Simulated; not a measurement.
# La3Pt3Hg3, r2SCAN: a self-consistent calculation at fixed positions

Program: an electronic-structure code (development build), plane waves with its own PAW datasets. The cell is a known structure type with other elements put in, then strained and with its atoms displaced. It was generated, and needn't be a real material.

## Input

Lengths are in Å, energies in eV and positions fractional. Keys for the starting density, mixing and convergence are left out.

```yaml
crystal:
  lattice:
    - [3.924008, 6.913905, 0.07944]
    - [-3.86055, 6.877268, 0.053234]
    - [0.013101, 0.038295, 4.019348]
  atoms:
    - { symbol: La, position: [0.647822, 0.399532, 0.40964] }
    - { symbol: La, position: [0.41653, 0.016823, 0.491427] }
    - { symbol: La, position: [0.011438, 0.578731, 0.507696] }
    - { symbol: Pt, position: [0.006401, 0.00621, 0.511073] }
    - { symbol: Pt, position: [0.370553, 0.293911, 0.019743] }
    - { symbol: Pt, position: [0.689229, 0.661623, 0.011116] }
    - { symbol: Hg, position: [0.232039, 0.728796, 0.023385] }
    - { symbol: Hg, position: [0.748197, 0.98039, 0.041175] }
    - { symbol: Hg, position: [0.00065, 0.279376, 0.069062] }
kpoints:
  mp_grid: { grid: [3, 3, 5], shift: [0.5, 0.0, 0.5] }
magnetization:
  spin_polarized: false
scf:
  occupations: { method: fermi_dirac, width: 0.1354 }
  lower_state_search: "off"
hamiltonian:
  pseudopotentials: { kind: paw }
  xc: r2scan
basis:
  ecutwfc: 500
```

## Result

- Free energy: -97895.0008 eV per cell, -10877.2223 eV per atom (its zero depends on the PAW datasets)
- Energy extrapolated to zero smearing: -97894.8456 eV per cell
- Valence electrons: 147
- k-points at the start of the run: 23
- Spin: not polarised

Electrons near each atom are the smooth valence density's integral over a sphere (radii in Å: La 1.40, Pt 1.40, Hg 1.40). The spheres may overlap, only waves up to 11 Å⁻¹ are summed, and the values aren't ionic charges.

| Atom | Electrons |
|---|---|
| La 1 | 8.30 |
| La 2 | 8.26 |
| La 3 | 8.23 |
| Pt 4 | 16.98 |
| Pt 5 | 17.09 |
| Pt 6 | 17.13 |
| Hg 7 | 18.65 |
| Hg 8 | 18.75 |
| Hg 9 | 18.83 |

Long-wave Fourier components of the smooth valence density, as its integral over the cell times exp(-iG·r), in electrons:

| h k l | d, Å | Re | Im |
|---|---|---|---|
| 1 1 0 | 6.894 | 2.97 | 2.71 |
| 1 0 0 | 6.806 | 14.9 | 4.67 |
| 0 1 0 | 6.752 | 9.44 | -2.04 |
| 0 0 1 | 4.019 | 40.1 | -17.5 |
| 2 1 0 | 3.974 | 23.8 | -25.3 |
| 1 2 0 | 3.942 | 7.96 | 26.2 |
| 1 -1 0 | 3.892 | 12.4 | 9.93 |
| 1 1 1 | 3.501 | -14.1 | 5.76 |
| 1 0 1 | 3.483 | -6.17 | 0.46 |
| 0 1 1 | 3.459 | -15.8 | 3.94 |
| 0 1 -1 | 3.448 | -4.39 | 1.51 |
| 2 2 0 | 3.447 | -1.93 | 3.38 |
| 1 1 -1 | 3.443 | -9.84 | 7.15 |
| 1 0 -1 | 3.438 | -12.6 | 3.93 |

This state isn't known to be the ground state.
